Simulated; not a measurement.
# YB2, r2SCAN: a self-consistent calculation at fixed positions

Program: an electronic-structure code (development build), plane waves with its own PAW datasets. The cell is strained, with displaced atoms. It was generated, and needn't be a real material.

## Input

Lengths are in Å, energies in eV and positions fractional. Keys for the starting density, mixing and convergence are left out.

```yaml
crystal:
  lattice:
    - [1.666611, 2.909138, 0.002368]
    - [-1.678082, 2.915761, 0.007096]
    - [-0.005512, 0.006369, 3.910504]
  atoms:
    - { symbol: "Y", position: [0.027066, 0.976432, 0.985055] }
    - { symbol: B, position: [0.34088, 0.329769, 0.501337] }
    - { symbol: B, position: [0.685706, 0.658773, 0.507431] }
kpoints:
  mp_grid: { grid: [6, 6, 5], shift: [0.5, 0.0, 0.5] }
magnetization:
  spin_polarized: false
scf:
  occupations: { method: fermi_dirac }
  lower_state_search: "off"
hamiltonian:
  pseudopotentials: { kind: paw }
  xc: r2scan
basis:
  ecutwfc: 500
```

## Result

- Free energy: -4174.6747 eV per cell, -1391.5582 eV per atom (its zero depends on the PAW datasets)
- Energy extrapolated to zero smearing: -4174.6591 eV per cell
- Valence electrons: 17
- k-points at the start of the run: 90
- Spin: not polarised

Electrons near each atom are the smooth valence density's integral over a sphere (radii in Å: Y 1.40, B 1.15). The spheres may overlap, only waves up to 11 Å⁻¹ are summed, and the values aren't ionic charges.

| Atom | Electrons |
|---|---|
| Y 1 | 9.04 |
| B 2 | 2.88 |
| B 3 | 2.89 |

Long-wave Fourier components of the smooth valence density, as the integral over the cell of the density times exp(-iG·r), in electrons:

| h k l | d, Å | Re | Im |
|---|---|---|---|
| 0 0 1 | 3.910 | 2.94 | 0.77 |
| 1 1 0 | 2.912 | 3.65 | -0.04 |
| 0 1 0 | 2.905 | 3.61 | 0.70 |
| 1 0 0 | 2.896 | 3.71 | -0.75 |
| 1 1 1 | 2.339 | 4.65 | 0.19 |
| 0 1 1 | 2.337 | 4.48 | 0.89 |
| 1 1 -1 | 2.332 | 4.55 | -0.44 |
| 1 0 -1 | 2.328 | 4.41 | -1.00 |
| 0 1 -1 | 2.328 | 4.60 | 0.26 |
| 1 0 1 | 2.326 | 4.45 | -0.37 |
| 0 0 2 | 1.955 | 3.35 | 0.44 |
| 1 2 0 | 1.682 | 2.07 | 0.22 |
| 2 1 0 | 1.676 | 2.01 | -0.38 |
| 1 -1 0 | 1.672 | 1.93 | -0.59 |

This state isn't known to be the ground state.
